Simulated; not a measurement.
# Se4Li2Nb2, a composed functional: a self-consistent calculation at fixed positions

Program: an electronic-structure code (development build), plane waves with its own PAW datasets. The cell is a known structure type with other elements put in, then strained and with its atoms displaced. It was generated, and needn't be a real material.

## Input

Lengths are in Å, energies in eV and positions fractional. Keys for the starting density, mixing and convergence are left out.

```yaml
crystal:
  lattice:
    - [1.704136, 2.979293, -0.125629]
    - [-1.69455, 2.973758, -0.08122]
    - [-0.171983, -0.462494, 13.51989]
  atoms:
    - { symbol: Se, position: [0.311563, 0.341231, 0.128661] }
    - { symbol: Se, position: [0.646873, 0.678771, 0.627524] }
    - { symbol: Se, position: [0.337234, 0.33366, 0.369213] }
    - { symbol: Se, position: [0.661238, 0.687452, 0.873075] }
    - { symbol: Li, position: [0.993873, 0.006561, 0.00069] }
    - { symbol: Li, position: [0.991879, 0.996223, 0.499419] }
    - { symbol: Nb, position: [0.991986, 0.003887, 0.249051] }
    - { symbol: Nb, position: [0.993948, 0.002364, 0.752185] }
kpoints:
  mp_grid: { grid: [6, 6, 2], shift: [0.0, 0.5, 0.0] }
magnetization:
  spin_polarized: false
scf:
  occupations: { method: fermi_dirac, width: 0.0331 }
  lower_state_search: "off"
hamiltonian:
  pseudopotentials: { kind: paw }
  xc: { exchange: r2scan, correlation: pbesol }
basis:
  ecutwfc: 500
```

## Result

- Free energy: -31498.6938 eV per cell, -3937.3367 eV per atom (its zero depends on the PAW datasets)
- Energy extrapolated to zero smearing: -31498.6938 eV per cell
- Valence electrons: 96
- k-points at the start of the run: 36
- Spin: not polarised

Electrons near each atom are the smooth valence density's integral over a sphere (radii in Å: Se 1.40, Li 1.40, Nb 1.40). The spheres may overlap, only waves up to 11 Å⁻¹ are summed, and the values aren't ionic charges.

| Atom | Electrons |
|---|---|
| Se 1 | 15.41 |
| Se 2 | 15.36 |
| Se 3 | 15.41 |
| Se 4 | 15.41 |
| Li 5 | 2.85 |
| Li 6 | 2.83 |
| Nb 7 | 11.54 |
| Nb 8 | 11.48 |

Long-wave Fourier components of the smooth valence density, as its integral over the cell times exp(-iG·r), in electrons:

| h k l | d, Å | Re | Im |
|---|---|---|---|
| 0 0 1 | 13.492 | 0.44 | -0.36 |
| 0 0 2 | 6.746 | -19.8 | 0.15 |
| 0 0 3 | 4.497 | -0.11 | 0.90 |
| 0 0 4 | 3.373 | -27.6 | -0.69 |
| 1 1 0 | 2.971 | -5.67 | 0.42 |
| 1 0 0 | 2.952 | -5.07 | -0.71 |
| 0 1 0 | 2.947 | -3.20 | 1.00 |
| 1 1 -1 | 2.945 | -28.1 | -0.14 |
| 1 0 -1 | 2.918 | 28.2 | 1.48 |
| 0 1 -1 | 2.886 | 27.3 | -1.68 |
| 0 1 1 | 2.872 | -27.0 | 2.00 |
| 1 1 1 | 2.861 | 24.4 | 0.22 |
| 1 0 1 | 2.850 | -24.3 | -1.92 |
| 1 1 -2 | 2.791 | -6.57 | -0.56 |

This state isn't known to be the ground state.
